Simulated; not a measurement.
# CuBr2, r2SCANh: a self-consistent calculation at fixed positions

Program: an electronic-structure code (development build), plane waves with its own PAW datasets. The cell is a known structure type with other elements put in, then strained and with its atoms displaced. It was generated, and needn't be a real material.

## Input

Lengths are in Å, energies in eV and positions fractional. Keys for the starting density, mixing and convergence are left out.

```yaml
crystal:
  lattice:
    - [3.457967, 0.053031, -0.070612]
    - [-1.683057, 3.33437, 0.097617]
    - [-1.829619, 1.211923, 6.04028]
  atoms:
    - { symbol: Cu, position: [0.026835, 0.017292, 0.006707] }
    - { symbol: Br, position: [0.238887, 0.751844, 0.764319] }
    - { symbol: Br, position: [0.781785, 0.247895, 0.242501] }
kpoints:
  mp_grid: { grid: [4, 4, 2], shift: [0, 0, 0] }
magnetization:
  spin_polarized: false
scf:
  occupations: { method: fermi_dirac }
hamiltonian:
  pseudopotentials: { kind: paw }
  xc: r2scanh
basis:
  ecutwfc: 500
```

## Result

The hybrid ran on the mesh above. Its free energy and density were then corrected to a 6×6×3 mesh, by adding the change that an r2SCAN run showed between the two meshes.

- Free energy: -12216.4131 eV per cell, -4072.1377 eV per atom (its zero depends on the PAW datasets)
- Valence electrons: 33
- k-points at the start of the run: 20
- Spin: not polarised

Electrons near each atom are the smooth valence density's integral over a sphere (radii in Å: Cu 1.40, Br 1.40). The spheres may overlap, only waves up to 11 Å⁻¹ are summed, and the values aren't ionic charges.

| Atom | Electrons |
|---|---|
| Cu 1 | 18.37 |
| Br 2 | 6.11 |
| Br 3 | 6.12 |

Long-wave Fourier components of the smooth valence density, as the integral over the cell of the density times exp(-iG·r), in electrons:

| h k l | d, Å | Re | Im |
|---|---|---|---|
| 0 0 1 | 5.977 | 18.2 | -0.75 |
| 0 1 0 | 3.277 | 15.1 | -1.63 |
| 0 1 1 | 3.186 | 8.44 | -2.12 |
| 1 0 0 | 3.055 | 15.2 | -2.51 |
| 1 -1 -1 | 3.019 | 13.3 | -0.20 |
| 0 0 2 | 2.989 | 8.93 | -0.99 |
| 1 0 -1 | 2.956 | 8.91 | -1.59 |
| 1 -1 0 | 2.829 | 9.11 | -0.52 |
| 0 1 -1 | 2.638 | 17.9 | -0.82 |
| 1 -1 -2 | 2.578 | 17.4 | 0.24 |
| 1 0 1 | 2.534 | 16.9 | -3.14 |
| 0 1 2 | 2.501 | 12.4 | -2.53 |
| 1 0 -2 | 2.372 | 11.9 | -1.07 |
| 1 -1 1 | 2.258 | 12.6 | -1.29 |

This state isn't known to be the ground state.
